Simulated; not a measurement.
# Ag8Sr4, r2SCAN: a self-consistent calculation at fixed positions

Program: an electronic-structure code (development build), plane waves with its own PAW datasets. The cell is disordered. It was generated, and needn't be a real material.

## Input

Lengths are in Å, energies in eV and positions fractional. Keys for the starting density, mixing and convergence are left out.

```yaml
crystal:
  lattice:
    - [8.593494, 0.314112, 0.65711]
    - [-0.656879, 5.816354, -0.081378]
    - [0.868893, -0.642155, 6.893432]
  atoms:
    - { symbol: Ag, position: [0.66194, 0.506877, 0.799803] }
    - { symbol: Ag, position: [0.538211, 0.828975, 0.403695] }
    - { symbol: Ag, position: [0.225215, 0.004478, 0.814129] }
    - { symbol: Ag, position: [0.986169, 0.51229, 0.904359] }
    - { symbol: Ag, position: [0.404014, 0.207098, 0.2737] }
    - { symbol: Ag, position: [0.932901, 0.376656, 0.51068] }
    - { symbol: Ag, position: [0.704991, 0.447465, 0.185158] }
    - { symbol: Ag, position: [0.623782, 0.962898, 0.992458] }
    - { symbol: Sr, position: [0.914127, 0.892681, 0.647579] }
    - { symbol: Sr, position: [0.27399, 0.710757, 0.149483] }
    - { symbol: Sr, position: [0.933472, 0.98975, 0.163918] }
    - { symbol: Sr, position: [0.332549, 0.488136, 0.67313] }
kpoints:
  mp_grid: { grid: [2, 3, 3], shift: [0.0, 0.0, 0.0] }
magnetization:
  spin_polarized: false
scf:
  occupations: { method: gaussian, width: 0.228 }
  lower_state_search: "off"
hamiltonian:
  pseudopotentials: { kind: paw }
  xc: r2scan
basis:
  ecutwfc: 500
```

## Result

- Free energy: -75050.2861 eV per cell, -6254.1905 eV per atom (its zero depends on the PAW datasets)
- Energy extrapolated to zero smearing: -75050.2144 eV per cell
- Valence electrons: 192
- k-points at the start of the run: 10
- Spin: not polarised

Electrons near each atom are the smooth valence density's integral over a sphere (radii in Å: Ag 1.40, Sr 1.40). The spheres may overlap, only waves up to 11 Å⁻¹ are summed, and the values aren't ionic charges.

| Atom | Electrons |
|---|---|
| Ag 1 | 18.01 |
| Ag 2 | 18.00 |
| Ag 3 | 18.05 |
| Ag 4 | 18.07 |
| Ag 5 | 18.03 |
| Ag 6 | 18.04 |
| Ag 7 | 17.97 |
| Ag 8 | 18.03 |
| Sr 9 | 8.06 |
| Sr 10 | 8.03 |
| Sr 11 | 8.05 |
| Sr 12 | 8.04 |

Long-wave Fourier components of the smooth valence density, as its integral over the cell times exp(-iG·r), in electrons:

| h k l | d, Å | Re | Im |
|---|---|---|---|
| 1 0 0 | 8.444 | -12.6 | 22.2 |
| 0 0 1 | 6.803 | 16.9 | 1.51 |
| 1 0 1 | 5.866 | 6.09 | 34.8 |
| 0 1 0 | 5.803 | -11.8 | -1.15 |
| 1 -1 0 | 4.910 | -16.3 | -18.5 |
| 1 0 -1 | 4.868 | -7.24 | -20.8 |
| 0 1 -1 | 4.668 | 14.4 | 16.7 |
| 1 1 0 | 4.665 | -21.3 | -34.8 |
| 1 -1 1 | 4.423 | 0.12 | -13.3 |
| 2 0 0 | 4.222 | 8.16 | -3.23 |
| 0 1 1 | 4.200 | -4.90 | -3.51 |
| 2 0 1 | 3.936 | -8.89 | -42.3 |
| 1 1 1 | 3.881 | 12.5 | 13.5 |
| 1 1 -1 | 3.814 | -11.5 | 7.28 |

This state isn't known to be the ground state.
